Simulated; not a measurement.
# Cd2Br6Cs2, r2SCAN: a self-consistent calculation at fixed positions

Program: an electronic-structure code (development build), plane waves with its own PAW datasets. The cell is a known structure type with other elements put in, at an estimated volume. It was generated, and needn't be a real material.

## Input

Lengths are in Å, energies in eV and positions fractional. Keys for the starting density, mixing and convergence are left out.

```yaml
crystal:
  lattice:
    - [0.0, 7.762329, 0.0]
    - [7.762329, 0.0, 0.0]
    - [3.881165, 3.881165, -5.65623]
  atoms:
    - { symbol: Cd, position: [0.0, 0.0, 0.0] }
    - { symbol: Cd, position: [0.5, 0.5, 0.0] }
    - { symbol: Br, position: [0.222, 0.222, 0.0] }
    - { symbol: Br, position: [0.222, 0.778, 0.0] }
    - { symbol: Br, position: [0.778, 0.778, 0.0] }
    - { symbol: Br, position: [0.778, 0.222, 0.0] }
    - { symbol: Br, position: [0.7122, 0.7122, 0.5756] }
    - { symbol: Br, position: [0.2878, 0.2878, 0.4244] }
    - { symbol: Cs, position: [0.75, 0.25, 0.5] }
    - { symbol: Cs, position: [0.25, 0.75, 0.5] }
kpoints:
  mp_grid: { grid: [3, 3, 3], shift: [0.0, 0.0, 0.5] }
magnetization:
  spin_polarized: false
scf:
  occupations: { method: fermi_dirac }
  lower_state_search: "off"
hamiltonian:
  pseudopotentials: { kind: paw }
  xc: r2scan
basis:
  ecutwfc: 500
```

## Result

- Free energy: -44678.6744 eV per cell, -4467.8674 eV per atom (its zero depends on the PAW datasets)
- Energy extrapolated to zero smearing: -44678.6744 eV per cell
- Valence electrons: 100
- k-points at the start of the run: 6
- Spin: not polarised

Electrons near each atom are the smooth valence density's integral over a sphere (radii in Å: Cd 1.40, Br 1.40, Cs 1.40). The spheres may overlap, only waves up to 11 Å⁻¹ are summed, and the values aren't ionic charges.

| Atom | Electrons |
|---|---|
| Cd 1 | 18.98 |
| Cd 2 | 18.73 |
| Br 3 | 6.20 |
| Br 4 | 6.20 |
| Br 5 | 6.20 |
| Br 6 | 6.20 |
| Br 7 | 6.18 |
| Br 8 | 6.18 |
| Cs 9 | 6.67 |
| Cs 10 | 6.67 |

Long-wave Fourier components of the smooth valence density, as the integral over the cell of the density times exp(-iG·r), in electrons:

| h k l | d, Å | Re | Im |
|---|---|---|---|
| 0 1 0 | 6.400 | 1.36 | 0.00 |
| 1 0 0 | 6.400 | 1.36 | 0.00 |
| 0 1 1 | 6.400 | 1.36 | 0.00 |
| 1 0 1 | 6.400 | 1.36 | 0.00 |
| 0 0 1 | 5.656 | 34.7 | 0.00 |
| 1 -1 0 | 5.489 | 33.8 | 0.00 |
| 1 1 1 | 5.489 | 33.8 | 0.00 |
| 1 1 0 | 3.939 | 33.0 | 0.00 |
| 1 -1 1 | 3.939 | 33.0 | 0.00 |
| 1 -1 -1 | 3.939 | 33.0 | 0.00 |
| 1 1 2 | 3.939 | 33.0 | 0.00 |
| 0 2 1 | 3.881 | 32.2 | 0.00 |
| 2 0 1 | 3.881 | 32.2 | 0.00 |
| 0 1 2 | 3.392 | 7.28 | 0.00 |

This state isn't known to be the ground state.
